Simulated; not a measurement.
# Se4Ce2Rb2, PBE: a self-consistent calculation at fixed positions

Program: an electronic-structure code (development build), plane waves with its own PAW datasets. The cell matches entry 4318770 of the Crystallography Open Database, at 1.006 times its volume per atom.

## Input

Lengths are in Å, energies in eV and positions fractional. Keys for the starting density, mixing and convergence are left out.

```yaml
crystal:
  lattice:
    - [2.19812259, 1.26908224, 7.90140726]
    - [-2.19812259, 1.26908224, 7.90140726]
    - [0.0, -5.07634902, 15.80281451]
  atoms:
    - { symbol: Se, position: [0.2345, 0.2345, 0.11725] }
    - { symbol: Se, position: [0.2345, 0.2345, 0.61725] }
    - { symbol: Se, position: [0.7655, 0.7655, 0.38275] }
    - { symbol: Se, position: [0.7655, 0.7655, 0.88275] }
    - { symbol: Ce, position: [0.5, 0.5, 0.25] }
    - { symbol: Ce, position: [0.5, 0.5, 0.75] }
    - { symbol: Rb, position: [0.0, 0.0, 0.0] }
    - { symbol: Rb, position: [0.0, 0.0, 0.5] }
kpoints:
  mp_grid: { grid: [5, 5, 3], shift: [0.0, 0.0, 0.0] }
magnetization:
  spin_polarized: true
scf:
  occupations: { method: fermi_dirac, width: 0.0589 }
hamiltonian:
  pseudopotentials: { kind: paw }
  xc: pbe
total_charge: 1
basis:
  ecutwfc: 420
```

## Result

- Free energy: -41583.3158 eV per cell, -5197.9145 eV per atom (its zero depends on the PAW datasets)
- Energy extrapolated to zero smearing: -41583.2681 eV per cell
- Valence electrons: 105
- k-points at the start of the run: 24
- Spin: collinear
- Total spin moment of the cell: about 1.0 μB

Electrons near each atom are the smooth valence density's integral over a sphere (radii in Å: Se 1.40, Ce 1.40, Rb 1.40). The spheres may overlap, only waves up to 11 Å⁻¹ are summed, and the values aren't ionic charges. The spin moments are the program's own, from other spheres that don't overlap.

| Atom | Electrons | Spin moment, μB |
|---|---|---|
| Se 1 | 15.01 | -0.03 |
| Se 2 | 15.01 | -0.03 |
| Se 3 | 15.01 | -0.03 |
| Se 4 | 15.01 | -0.03 |
| Ce 5 | 9.17 | 0.56 |
| Ce 6 | 9.17 | 0.56 |
| Rb 7 | 7.47 | 0.00 |
| Rb 8 | 7.47 | 0.00 |

Long-wave Fourier components of the smooth valence density, as its integral over the cell times exp(-iG·r), in electrons:

| h k l | d, Å | Re | Im |
|---|---|---|---|
| 1 1 2 | 7.901 | -22.1 | 0.00 |
| 2 2 4 | 3.951 | -18.2 | 0.00 |
| 1 0 0 | 3.759 | 3.22 | 0.00 |
| 0 1 0 | 3.759 | 3.22 | 0.00 |
| 0 0 2 | 3.759 | 3.22 | 0.00 |
| 1 0 2 | 3.625 | -25.7 | 0.00 |
| 0 1 2 | 3.625 | -25.7 | 0.00 |
| 1 1 0 | 3.625 | -25.7 | 0.00 |
| 2 1 2 | 3.203 | 61.3 | 0.00 |
| 1 2 2 | 3.203 | 61.3 | 0.00 |
| 1 1 4 | 3.203 | 61.3 | 0.00 |
| 2 1 4 | 2.969 | 19.6 | 0.00 |
| 1 2 4 | 2.969 | 19.6 | 0.00 |
| 2 2 2 | 2.969 | 19.6 | 0.00 |

This state isn't known to be the ground state. An open f shell has many self-consistent states, and a run often ends in a higher one.
